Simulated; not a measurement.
# I2O6Li2, a composed functional: a self-consistent calculation at fixed positions

Program: an electronic-structure code (development build), plane waves with its own PAW datasets. The cell is disordered. It was generated, and needn't be a real material.

## Input

Lengths are in Å, energies in eV and positions fractional. Keys for the starting density, mixing and convergence are left out.

```yaml
crystal:
  lattice:
    - [5.441643, 0.148253, -1.222632]
    - [-1.050922, 4.986297, 0.042717]
    - [-0.037532, 0.382347, 5.165228]
  atoms:
    - { symbol: I, position: [0.237704, 0.235326, 0.082857] }
    - { symbol: I, position: [0.163643, 0.631692, 0.418883] }
    - { symbol: O, position: [0.714947, 0.368934, 0.426375] }
    - { symbol: O, position: [0.523305, 0.97909, 0.375061] }
    - { symbol: O, position: [0.651778, 0.600989, 0.679947] }
    - { symbol: O, position: [0.397234, 0.231143, 0.571331] }
    - { symbol: O, position: [0.819068, 0.028035, 0.144164] }
    - { symbol: O, position: [0.628473, 0.280973, 0.917621] }
    - { symbol: Li, position: [0.426653, 0.781835, 0.949299] }
    - { symbol: Li, position: [0.932062, 0.007444, 0.617976] }
kpoints:
  mp_grid: { grid: [4, 4, 4], shift: [0.0, 0.0, 0.5] }
magnetization:
  spin_polarized: false
scf:
  occupations: { method: fermi_dirac }
  lower_state_search: "off"
hamiltonian:
  pseudopotentials: { kind: paw }
  xc: { exchange: slater, correlation: pbe }
basis:
  ecutwfc: 420
```

## Result

- Free energy: -18252.3303 eV per cell, -1825.2330 eV per atom (its zero depends on the PAW datasets)
- Energy extrapolated to zero smearing: -18252.2082 eV per cell
- Valence electrons: 76
- k-points at the start of the run: 32
- Spin: not polarised

Electrons near each atom are the smooth valence density's integral over a sphere (radii in Å: I 1.40, O 0.95, Li 1.40). The spheres may overlap, only waves up to 11 Å⁻¹ are summed, and the values aren't ionic charges.

| Atom | Electrons |
|---|---|
| I 1 | 14.90 |
| I 2 | 14.89 |
| O 3 | 5.17 |
| O 4 | 5.28 |
| O 5 | 5.20 |
| O 6 | 5.24 |
| O 7 | 5.25 |
| O 8 | 5.18 |
| Li 9 | 2.57 |
| Li 10 | 2.60 |

Long-wave Fourier components of the smooth valence density, as the integral over the cell of the density times exp(-iG·r), in electrons:

| h k l | d, Å | Re | Im |
|---|---|---|---|
| 1 0 0 | 5.365 | -7.06 | -9.77 |
| 0 0 1 | 5.043 | -7.35 | -11.8 |
| 0 1 0 | 5.011 | -2.94 | -12.7 |
| 1 0 -1 | 4.142 | 9.17 | 5.72 |
| 1 -1 0 | 4.002 | -1.09 | -2.89 |
| 0 1 1 | 3.636 | 7.31 | -18.8 |
| 1 -1 -1 | 3.482 | 9.26 | -2.78 |
| 0 1 -1 | 3.478 | 11.1 | -9.34 |
| 1 1 0 | 3.396 | -2.91 | 10.3 |
| 1 0 1 | 3.337 | -8.33 | -6.64 |
| 1 1 -1 | 2.965 | -11.8 | -11.4 |
| 1 -1 1 | 2.875 | 21.1 | 11.2 |
| 1 1 1 | 2.689 | 2.29 | -2.07 |
| 2 0 0 | 2.683 | -13.9 | -10.3 |

This state isn't known to be the ground state.
